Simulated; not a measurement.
# Li3Ge3, LDA: a self-consistent calculation at fixed positions

Program: an electronic-structure code (development build), plane waves with its own PAW datasets. The system is an isolated atom, molecule or cluster in a periodic box.

## Input

Lengths are in Å, energies in eV and positions fractional. Keys for the starting density, mixing and convergence are left out.

```yaml
crystal:
  lattice:
    - [11.708914, 0.0, 0.0]
    - [0.0, 12.060698, 0.0]
    - [0.0, 0.0, 10.516341]
  atoms:
    - { symbol: Li, position: [0.328102284, 0.654500486, 0.514788157] }
    - { symbol: Ge, position: [0.671897716, 0.550709799, 0.634690291] }
    - { symbol: Li, position: [0.581116245, 0.681467755, 0.465007224] }
    - { symbol: Ge, position: [0.486076443, 0.511843942, 0.571303814] }
    - { symbol: Ge, position: [0.481247438, 0.318532245, 0.534513796] }
    - { symbol: Li, position: [0.387718709, 0.44870902, 0.365309709] }
kpoints:
  mp_grid: { grid: [1, 1, 1], shift: [0.0, 0.0, 0.0] }
magnetization:
  spin_polarized: false
scf:
  occupations: { method: fermi_dirac }
  lower_state_search: "off"
hamiltonian:
  pseudopotentials: { kind: paw }
  xc: lda
total_charge: 1
basis:
  ecutwfc: 420
```

## Result

- Free energy: -13242.8019 eV per cell, -2207.1336 eV per atom (its zero depends on the PAW datasets)
- Energy extrapolated to zero smearing: -13242.6780 eV per cell
- Valence electrons: 50
- k-points at the start of the run: 1
- Spin: not polarised

Electrons near each atom are the smooth valence density's integral over a sphere (radii in Å: Li 1.40, Ge 1.40). The spheres may overlap, only waves up to 11 Å⁻¹ are summed, and the values aren't ionic charges.

| Atom | Electrons |
|---|---|
| Li 1 | 2.35 |
| Ge 2 | 12.64 |
| Li 3 | 2.45 |
| Ge 4 | 13.09 |
| Ge 5 | 12.61 |
| Li 6 | 2.46 |

Long-wave Fourier components of the smooth valence density, as its integral over the cell times exp(-iG·r), in electrons:

| h k l | d, Å | Re | Im |
|---|---|---|---|
| 0 1 0 | 12.061 | -37.4 | -3.52 |
| 1 0 0 | 11.709 | -39.0 | 6.60 |
| 0 0 1 | 10.516 | -41.0 | 16.7 |
| 1 1 0 | 8.401 | 23.4 | -0.46 |
| 1 -1 0 | 8.401 | 32.9 | -13.6 |
| 0 1 1 | 7.926 | 28.4 | -9.98 |
| 0 1 -1 | 7.926 | 30.8 | 18.8 |
| 1 0 1 | 7.824 | 24.8 | -14.5 |
| 1 0 -1 | 7.824 | 41.8 | 8.27 |
| 1 1 1 | 6.564 | -12.4 | 4.34 |
| 1 1 -1 | 6.564 | -27.7 | -10.2 |
| 1 -1 1 | 6.564 | -17.9 | 22.1 |
| 1 -1 -1 | 6.564 | -35.2 | -1.32 |
| 0 2 0 | 6.030 | 14.2 | -2.63 |

This state isn't known to be the ground state.
